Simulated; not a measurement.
# CIH, B3LYP: a self-consistent calculation at fixed positions

Program: an electronic-structure code (development build), plane waves with its own PAW datasets. The system is an isolated atom, molecule or cluster in a periodic box.

## Input

Lengths are in Å, energies in eV and positions fractional. Keys for the starting density, mixing and convergence are left out.

```yaml
crystal:
  lattice:
    - [9.245932, 0.0, 0.0]
    - [0.0, 10.841551, 0.0]
    - [0.0, 0.0, 9.927299]
  atoms:
    - { symbol: C, position: [0.452614322, 0.503727421, 0.582724324], spin: 2.0 }
    - { symbol: I, position: [0.558619169, 0.593598036, 0.417275676] }
    - { symbol: H, position: [0.441380831, 0.406401964, 0.556693372] }
kpoints:
  mp_grid: { grid: [1, 1, 1], shift: [0, 0, 0] }
magnetization:
  spin_polarized: true
scf:
  occupations: { method: fermi_dirac, width: 0.0277 }
hamiltonian:
  pseudopotentials: { kind: paw }
  xc: b3lyp
basis:
  ecutwfc: 420
```

## Result

- Free energy: -7792.5442 eV per cell, -2597.5147 eV per atom (its zero depends on the PAW datasets)
- Valence electrons: 22
- k-points at the start of the run: 1
- Spin: collinear, with every site's spin moment under 0.01 μB

Electrons near each atom are the smooth valence density's integral over a sphere (radii in Å: C 1.06, I 1.40, H 0.66). The spheres may overlap, only waves up to 11 Å⁻¹ are summed, and the values aren't ionic charges.

| Atom | Electrons |
|---|---|
| C 1 | 3.52 |
| I 2 | 15.07 |
| H 3 | 0.88 |

Long-wave Fourier components of the smooth valence density, as its integral over the cell times exp(-iG·r), in electrons:

| h k l | d, Å | Re | Im |
|---|---|---|---|
| 0 1 0 | 10.842 | -18.1 | 8.61 |
| 0 0 1 | 9.927 | -18.1 | -5.68 |
| 1 0 0 | 9.246 | -19.3 | 4.25 |
| 0 1 1 | 7.322 | 19.1 | -2.83 |
| 0 1 -1 | 7.322 | 10.6 | -11.3 |
| 1 1 0 | 7.035 | 12.8 | -10.7 |
| 1 -1 0 | 7.035 | 19.1 | 4.34 |
| 1 0 1 | 6.766 | 19.2 | 1.43 |
| 1 0 -1 | 6.766 | 12.6 | -8.47 |
| 1 1 1 | 5.740 | -17.0 | 6.52 |
| 1 1 -1 | 5.740 | -3.99 | 11.2 |
| 1 -1 1 | 5.740 | -14.8 | -8.57 |
| 1 -1 -1 | 5.740 | -16.7 | 1.51 |
| 0 2 0 | 5.421 | 9.14 | -12.5 |

This state isn't known to be the ground state.
